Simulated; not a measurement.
# Si2C2, PBE0: a self-consistent calculation at fixed positions

Program: an electronic-structure code (development build), plane waves with its own PAW datasets. The cell is strained, with displaced atoms. It was generated, and needn't be a real material.

## Input

Lengths are in Å, energies in eV and positions fractional. Keys for the starting density, mixing and convergence are left out.

```yaml
crystal:
  lattice:
    - [1.51069, 2.632009, -0.015692]
    - [-1.536601, 2.646969, -0.038181]
    - [0.036906, -0.051044, 4.984065]
  atoms:
    - { symbol: Si, position: [0.332012, 0.311338, 0.012556] }
    - { symbol: Si, position: [0.674527, 0.667037, 0.500274] }
    - { symbol: C, position: [0.323507, 0.326003, 0.377284] }
    - { symbol: C, position: [0.701799, 0.651413, 0.88624] }
kpoints:
  mp_grid: { grid: [4, 4, 2], shift: [0, 0, 0] }
magnetization:
  spin_polarized: false
scf:
  occupations: { method: fermi_dirac }
hamiltonian:
  pseudopotentials: { kind: paw }
  xc: pbe0
basis:
  ecutwfc: 420
```

## Result

The hybrid ran on the mesh above. Its free energy and density were then corrected to a 7×7×4 mesh, by adding the change that a PBE run showed between the two meshes.

- Free energy: -1775.7629 eV per cell, -443.9407 eV per atom (its zero depends on the PAW datasets)
- Valence electrons: 16
- k-points at the start of the run: 20
- Spin: not polarised

Electrons near each atom are the smooth valence density's integral over a sphere (radii in Å: Si 1.40, C 1.06). The spheres may overlap, only waves up to 11 Å⁻¹ are summed, and the values aren't ionic charges.

| Atom | Electrons |
|---|---|
| Si 1 | 4.78 |
| Si 2 | 4.59 |
| C 3 | 4.39 |
| C 4 | 4.31 |

Long-wave Fourier components of the smooth valence density, as its integral over the cell times exp(-iG·r), in electrons:

| h k l | d, Å | Re | Im |
|---|---|---|---|
| 0 0 1 | 4.983 | 0.14 | -0.32 |
| 0 1 0 | 2.650 | -2.96 | -0.23 |
| 1 1 0 | 2.639 | -3.48 | 0.01 |
| 1 0 0 | 2.628 | -2.28 | 0.13 |
| 0 0 2 | 2.491 | 1.41 | 4.03 |
| 0 1 -1 | 2.362 | 2.05 | 1.72 |
| 1 1 -1 | 2.352 | -2.13 | -1.59 |
| 1 0 1 | 2.327 | -2.14 | 2.07 |
| 1 0 -1 | 2.322 | 2.46 | 1.59 |
| 0 1 1 | 2.318 | -2.26 | 1.53 |
| 1 1 1 | 2.313 | 1.88 | -1.47 |
| 0 1 -2 | 1.836 | -0.19 | 1.12 |
| 1 1 -2 | 1.830 | -0.08 | 1.08 |
| 1 0 2 | 1.810 | -0.03 | -0.52 |

This state isn't known to be the ground state.
